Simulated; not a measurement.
# Tb3PrBi2, r2SCAN: a self-consistent calculation at fixed positions

Program: an electronic-structure code (development build), plane waves with its own PAW datasets. The cell is a known structure type with other elements put in, then strained and with its atoms displaced. It was generated, and needn't be a real material.

## Input

Lengths are in Å, energies in eV and positions fractional. Keys for the starting density, mixing and convergence are left out.

```yaml
crystal:
  lattice:
    - [2.522109, 4.394672, -0.046088]
    - [-2.60763, 4.444047, 0.048725]
    - [-0.15104, 0.002426, 7.802537]
  atoms:
    - { symbol: Tb, position: [0.305856, 0.356495, 0.624728] }
    - { symbol: Tb, position: [0.623679, 0.666185, 0.380137] }
    - { symbol: Tb, position: [0.011152, 0.010638, 0.518835] }
    - { symbol: Pr, position: [0.012267, 0.989527, 0.982685] }
    - { symbol: Bi, position: [0.286794, 0.367697, 0.266697] }
    - { symbol: Bi, position: [0.602278, 0.655668, 0.768749] }
kpoints:
  mp_grid: { grid: [4, 4, 3], shift: [0.5, 0.5, 0.5] }
magnetization:
  spin_polarized: false
scf:
  occupations: { method: gaussian, width: 0.0744 }
hamiltonian:
  pseudopotentials: { kind: paw }
  xc: r2scan
basis:
  ecutwfc: 500
```

## Result

- Free energy: -61624.6183 eV per cell, -10270.7697 eV per atom (its zero depends on the PAW datasets)
- Energy extrapolated to zero smearing: -61624.5640 eV per cell
- Valence electrons: 100
- k-points at the start of the run: 24
- Spin: not polarised

Electrons near each atom are the smooth valence density's integral over a sphere (radii in Å: Tb 1.40, Pr 1.40, Bi 1.40). The spheres may overlap, only waves up to 11 Å⁻¹ are summed, and the values aren't ionic charges.

| Atom | Electrons |
|---|---|
| Tb 1 | 17.13 |
| Tb 2 | 17.05 |
| Tb 3 | 17.08 |
| Pr 4 | 10.35 |
| Bi 5 | 13.12 |
| Bi 6 | 13.10 |

Long-wave Fourier components of the smooth valence density, as its integral over the cell times exp(-iG·r), in electrons:

| h k l | d, Å | Re | Im |
|---|---|---|---|
| 0 0 1 | 7.798 | -31.0 | 3.68 |
| 0 1 0 | 4.472 | -7.04 | 1.76 |
| 1 1 0 | 4.419 | 4.92 | -5.78 |
| 1 0 0 | 4.398 | -3.79 | -9.40 |
| 0 1 1 | 3.936 | 5.10 | 4.53 |
| 0 0 2 | 3.899 | 2.20 | 2.80 |
| 1 0 -1 | 3.885 | 3.58 | 4.17 |
| 1 1 1 | 3.845 | 3.15 | 6.03 |
| 1 1 -1 | 3.844 | 0.94 | -3.64 |
| 0 1 -1 | 3.825 | 4.85 | -0.20 |
| 1 0 1 | 3.779 | 3.72 | 4.36 |
| 0 1 2 | 2.988 | 5.94 | -2.66 |
| 1 0 -2 | 2.966 | 42.2 | 9.74 |
| 1 1 2 | 2.924 | 41.4 | -0.37 |

This state isn't known to be the ground state.
